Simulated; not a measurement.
# Rb, r2SCAN: a self-consistent calculation at fixed positions

Program: an electronic-structure code (development build), plane waves with its own PAW datasets. The cell is a known structure type with other elements put in, at an estimated volume. It was generated, and needn't be a real material.

## Input

Lengths are in Å, energies in eV and positions fractional. Keys for the starting density, mixing and convergence are left out.

```yaml
crystal:
  lattice:
    - [0.0, 3.240124, 3.240124]
    - [3.240124, 0.0, 3.240124]
    - [3.240124, 3.240124, 0.0]
  atoms:
    - { symbol: Rb, position: [0.0, 0.0, 0.0] }
kpoints:
  mp_grid: { grid: [5, 5, 5], shift: [0.0, 0.0, 0.0] }
magnetization:
  spin_polarized: false
scf:
  occupations: { method: fermi_dirac }
  lower_state_search: "off"
hamiltonian:
  pseudopotentials: { kind: paw }
  xc: r2scan
basis:
  ecutwfc: 500
```

## Result

- Free energy: -3277.9314 eV per cell, -3277.9314 eV per atom (its zero depends on the PAW datasets)
- Energy extrapolated to zero smearing: -3277.9260 eV per cell
- Valence electrons: 9
- k-points at the start of the run: 10
- Spin: not polarised

Electrons near each atom are the smooth valence density's integral over a sphere (radii in Å: Rb 1.40). The spheres may overlap, only waves up to 11 Å⁻¹ are summed, and the values aren't ionic charges.

| Atom | Electrons |
|---|---|
| Rb 1 | 7.45 |

Long-wave Fourier components of the smooth valence density, as its integral over the cell times exp(-iG·r), in electrons:

| h k l | d, Å | Re | Im |
|---|---|---|---|
| 0 1 0 | 3.741 | 5.21 | 0.00 |
| 1 0 0 | 3.741 | 5.21 | 0.00 |
| 0 0 1 | 3.741 | 5.21 | 0.00 |
| 1 1 1 | 3.741 | 5.21 | 0.00 |
| 0 1 1 | 3.240 | 4.57 | 0.00 |
| 1 0 1 | 3.240 | 4.57 | 0.00 |
| 1 1 0 | 3.240 | 4.57 | 0.00 |
| 0 1 -1 | 2.291 | 2.66 | 0.00 |
| 1 0 -1 | 2.291 | 2.66 | 0.00 |
| 1 -1 0 | 2.291 | 2.66 | 0.00 |
| 1 2 1 | 2.291 | 2.66 | 0.00 |
| 2 1 1 | 2.291 | 2.66 | 0.00 |
| 1 1 2 | 2.291 | 2.66 | 0.00 |
| 1 -1 1 | 1.954 | 1.72 | 0.00 |

This state isn't known to be the ground state.
